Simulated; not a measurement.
# CrRb2NaF6, a composed functional: a self-consistent calculation at fixed positions

Program: an electronic-structure code (development build), plane waves with its own PAW datasets. The cell is a slab in vacuum. It was generated, and needn't be a real material.

## Input

Lengths are in Å, energies in eV and positions fractional. Keys for the starting density, mixing and convergence are left out.

```yaml
crystal:
  lattice:
    - [6.196291, 0.0, 0.0]
    - [2.938051, 5.424309, 0.0]
    - [0.0, 0.0, 12.822406]
  atoms:
    - { symbol: Cr, position: [0.025749, 0.061593, 0.065464] }
    - { symbol: Rb, position: [0.351375, 0.411845, 0.1511] }
    - { symbol: Rb, position: [0.022825, 0.082461, 0.352198] }
    - { symbol: Na, position: [0.695879, 0.721042, 0.25059] }
    - { symbol: F, position: [0.485472, 0.544794, 0.353462] }
    - { symbol: F, position: [0.917086, 0.341059, 0.138493] }
    - { symbol: F, position: [0.841489, 0.878034, 0.127665] }
    - { symbol: F, position: [0.535349, 0.05083, 0.360099] }
    - { symbol: F, position: [0.33117, 0.914344, 0.131727] }
    - { symbol: F, position: [0.000245, 0.56493, 0.351747] }
kpoints:
  mp_grid: { grid: [4, 4, 1], shift: [0.0, 0.0, 0.0] }
magnetization:
  spin_polarized: false
scf:
  occupations: { method: fermi_dirac }
  lower_state_search: "off"
hamiltonian:
  pseudopotentials: { kind: paw }
  xc: { exchange: r2scan, correlation: pbe }
basis:
  ecutwfc: 500
```

## Result

- Free energy: -16285.6829 eV per cell, -1628.5683 eV per atom (its zero depends on the PAW datasets)
- Energy extrapolated to zero smearing: -16285.5445 eV per cell
- Valence electrons: 83
- k-points at the start of the run: 10
- Spin: not polarised

Electrons near each atom are the smooth valence density's integral over a sphere (radii in Å: Cr 1.40, Rb 1.40, Na 1.40, F 0.96). The spheres may overlap, only waves up to 11 Å⁻¹ are summed, and the values aren't ionic charges.

| Atom | Electrons |
|---|---|
| Cr 1 | 13.57 |
| Rb 2 | 7.45 |
| Rb 3 | 7.45 |
| Na 4 | 8.42 |
| F 5 | 6.59 |
| F 6 | 6.76 |
| F 7 | 6.70 |
| F 8 | 6.60 |
| F 9 | 6.74 |
| F 10 | 6.63 |

Long-wave Fourier components of the smooth valence density, as the integral over the cell of the density times exp(-iG·r), in electrons:

| h k l | d, Å | Re | Im |
|---|---|---|---|
| 0 0 1 | 12.822 | 12.9 | -60.0 |
| 0 0 2 | 6.411 | -11.2 | -9.16 |
| 1 0 0 | 5.448 | 11.2 | 3.19 |
| 0 1 0 | 5.424 | 10.2 | 1.36 |
| 1 1 0 | 5.312 | 2.08 | -9.32 |
| 1 0 1 | 5.014 | 17.1 | -6.30 |
| 1 0 -1 | 5.014 | 8.14 | 1.04 |
| 0 1 1 | 4.996 | 15.7 | -6.26 |
| 0 1 -1 | 4.996 | 7.49 | -0.86 |
| 1 1 1 | 4.907 | 3.00 | -3.32 |
| 1 1 -1 | 4.907 | 14.1 | -10.0 |
| 0 0 3 | 4.274 | 5.99 | -25.9 |
| 1 0 2 | 4.152 | 6.54 | -17.8 |
| 1 0 -2 | 4.152 | 12.2 | 4.29 |

This state isn't known to be the ground state. Spin polarisation was switched off, and a magnetic state may lie much lower.
